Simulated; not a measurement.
# LuMn6Ge6, PBE: a self-consistent calculation at fixed positions

Program: an electronic-structure code (development build), plane waves with its own PAW datasets. The cell is a known structure type with other elements put in, then strained and with its atoms displaced. It was generated, and needn't be a real material.

## Input

Lengths are in Å, energies in eV and positions fractional. Keys for the starting density, mixing and convergence are left out.

```yaml
crystal:
  lattice:
    - [2.52896, 4.230778, -0.013126]
    - [-2.661562, 4.307336, -0.009913]
    - [-0.005024, -0.020803, 7.984618]
  atoms:
    - { symbol: Lu, position: [0.98946, 0.007918, 0.982912] }
    - { symbol: Mn, position: [0.517114, 0.504833, 0.248979] }
    - { symbol: Mn, position: [0.510642, 0.006704, 0.272124] }
    - { symbol: Mn, position: [0.999166, 0.505172, 0.238352] }
    - { symbol: Mn, position: [0.972973, 0.508124, 0.753075] }
    - { symbol: Mn, position: [0.517309, 0.997942, 0.75709] }
    - { symbol: Mn, position: [0.506391, 0.499579, 0.757395] }
    - { symbol: Ge, position: [0.353823, 0.316338, 0.494633] }
    - { symbol: Ge, position: [0.66073, 0.694565, 0.50469] }
    - { symbol: Ge, position: [0.341068, 0.344206, 0.008168] }
    - { symbol: Ge, position: [0.663637, 0.672109, 0.003349] }
    - { symbol: Ge, position: [0.008465, 0.006306, 0.346966] }
    - { symbol: Ge, position: [0.007137, 0.020732, 0.658208] }
kpoints:
  mp_grid: { grid: [4, 4, 3], shift: [0.0, 0.0, 0.0] }
magnetization:
  spin_polarized: false
scf:
  occupations: { method: fermi_dirac }
  lower_state_search: "off"
hamiltonian:
  pseudopotentials: { kind: paw }
  xc: pbe
basis:
  ecutwfc: 420
```

## Result

- Free energy: -63896.9753 eV per cell, -4915.1519 eV per atom (its zero depends on the PAW datasets)
- Energy extrapolated to zero smearing: -63896.6781 eV per cell
- Valence electrons: 199
- k-points at the start of the run: 26
- Spin: not polarised

Electrons near each atom are the smooth valence density's integral over a sphere (radii in Å: Lu 1.40, Mn 1.40, Ge 1.40). The spheres may overlap, only waves up to 11 Å⁻¹ are summed, and the values aren't ionic charges.

| Atom | Electrons |
|---|---|
| Lu 1 | 23.09 |
| Mn 2 | 15.12 |
| Mn 3 | 15.18 |
| Mn 4 | 15.05 |
| Mn 5 | 15.06 |
| Mn 6 | 15.11 |
| Mn 7 | 15.10 |
| Ge 8 | 13.32 |
| Ge 9 | 13.36 |
| Ge 10 | 13.46 |
| Ge 11 | 13.53 |
| Ge 12 | 13.18 |
| Ge 13 | 13.28 |

Long-wave Fourier components of the smooth valence density, as its integral over the cell times exp(-iG·r), in electrons:

| h k l | d, Å | Re | Im |
|---|---|---|---|
| 0 0 1 | 7.984 | 9.35 | 1.88 |
| 0 1 0 | 4.495 | -1.98 | -1.05 |
| 1 0 0 | 4.375 | -6.82 | 7.26 |
| 1 1 0 | 4.268 | -4.64 | -1.79 |
| 0 0 2 | 3.992 | -16.5 | 7.08 |
| 0 1 -1 | 3.919 | 1.67 | -2.33 |
| 0 1 1 | 3.914 | 0.76 | 3.30 |
| 1 0 -1 | 3.843 | 12.3 | -1.02 |
| 1 0 1 | 3.831 | 6.87 | 4.06 |
| 1 1 -1 | 3.772 | 7.55 | -1.08 |
| 1 1 1 | 3.755 | 12.2 | 4.00 |
| 0 1 -2 | 2.987 | 13.3 | -9.07 |
| 0 1 2 | 2.982 | 13.7 | 8.53 |
| 1 0 -2 | 2.955 | 8.79 | -1.75 |

This state isn't known to be the ground state.
